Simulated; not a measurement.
# Sb2Na2TiO, PBE: a self-consistent calculation at fixed positions

Program: an electronic-structure code (development build), plane waves with its own PAW datasets. The cell is a crystal's, with a point defect. It was generated, and needn't be a real material.

## Input

Lengths are in Å, energies in eV and positions fractional. Keys for the starting density, mixing and convergence are left out.

```yaml
crystal:
  lattice:
    - [-0.0638, 4.158589, -0.012092]
    - [4.204096, -0.0638, 0.087477]
    - [1.895746, 2.071502, -8.216397]
  atoms:
    - { symbol: Sb, position: [0.079057, 0.111591, 0.744096] }
    - { symbol: Sb, position: [0.855484, 0.833591, 0.221196] }
    - { symbol: Na, position: [0.349964, 0.313042, 0.352849] }
    - { symbol: Na, position: [0.712673, 0.692018, 0.646215] }
    - { symbol: Ti, position: [0.025186, 0.501728, 0.003693] }
    - { symbol: O, position: [0.501718, 0.553758, 0.015269] }
kpoints:
  mp_grid: { grid: [5, 5, 3], shift: [0.0, 0.0, 0.5] }
magnetization:
  spin_polarized: false
scf:
  occupations: { method: fermi_dirac }
  lower_state_search: "off"
hamiltonian:
  pseudopotentials: { kind: paw }
  xc: pbe
basis:
  ecutwfc: 420
```

## Result

- Free energy: -19010.0961 eV per cell, -3168.3493 eV per atom (its zero depends on the PAW datasets)
- Energy extrapolated to zero smearing: -19010.0362 eV per cell
- Valence electrons: 66
- k-points at the start of the run: 38
- Spin: not polarised

Electrons near each atom are the smooth valence density's integral over a sphere (radii in Å: Sb 1.40, Na 1.40, Ti 1.40, O 0.95). The spheres may overlap, only waves up to 11 Å⁻¹ are summed, and the values aren't ionic charges.

| Atom | Electrons |
|---|---|
| Sb 1 | 13.09 |
| Sb 2 | 13.16 |
| Na 3 | 8.31 |
| Na 4 | 8.35 |
| Ti 5 | 10.85 |
| O 6 | 5.52 |

Long-wave Fourier components of the smooth valence density, as its integral over the cell times exp(-iG·r), in electrons:

| h k l | d, Å | Re | Im |
|---|---|---|---|
| 0 0 1 | 8.249 | 8.56 | -0.60 |
| 0 0 2 | 4.124 | -11.5 | -6.18 |
| 0 1 0 | 4.111 | -5.21 | 4.32 |
| 1 0 1 | 4.036 | 11.2 | 5.03 |
| 0 1 1 | 4.030 | -3.97 | 7.53 |
| 1 0 0 | 4.026 | 13.7 | 3.26 |
| 0 1 -1 | 3.407 | -13.2 | -0.09 |
| 1 0 2 | 3.324 | 4.67 | -8.56 |
| 1 0 -1 | 3.308 | 4.88 | -5.21 |
| 0 1 2 | 3.272 | -7.26 | -1.10 |
| 1 -1 0 | 3.000 | 27.6 | 0.64 |
| 1 1 1 | 2.911 | 25.0 | 4.89 |
| 1 -1 1 | 2.850 | -12.6 | 3.35 |
| 1 -1 -1 | 2.790 | -6.02 | 3.55 |

This state isn't known to be the ground state.
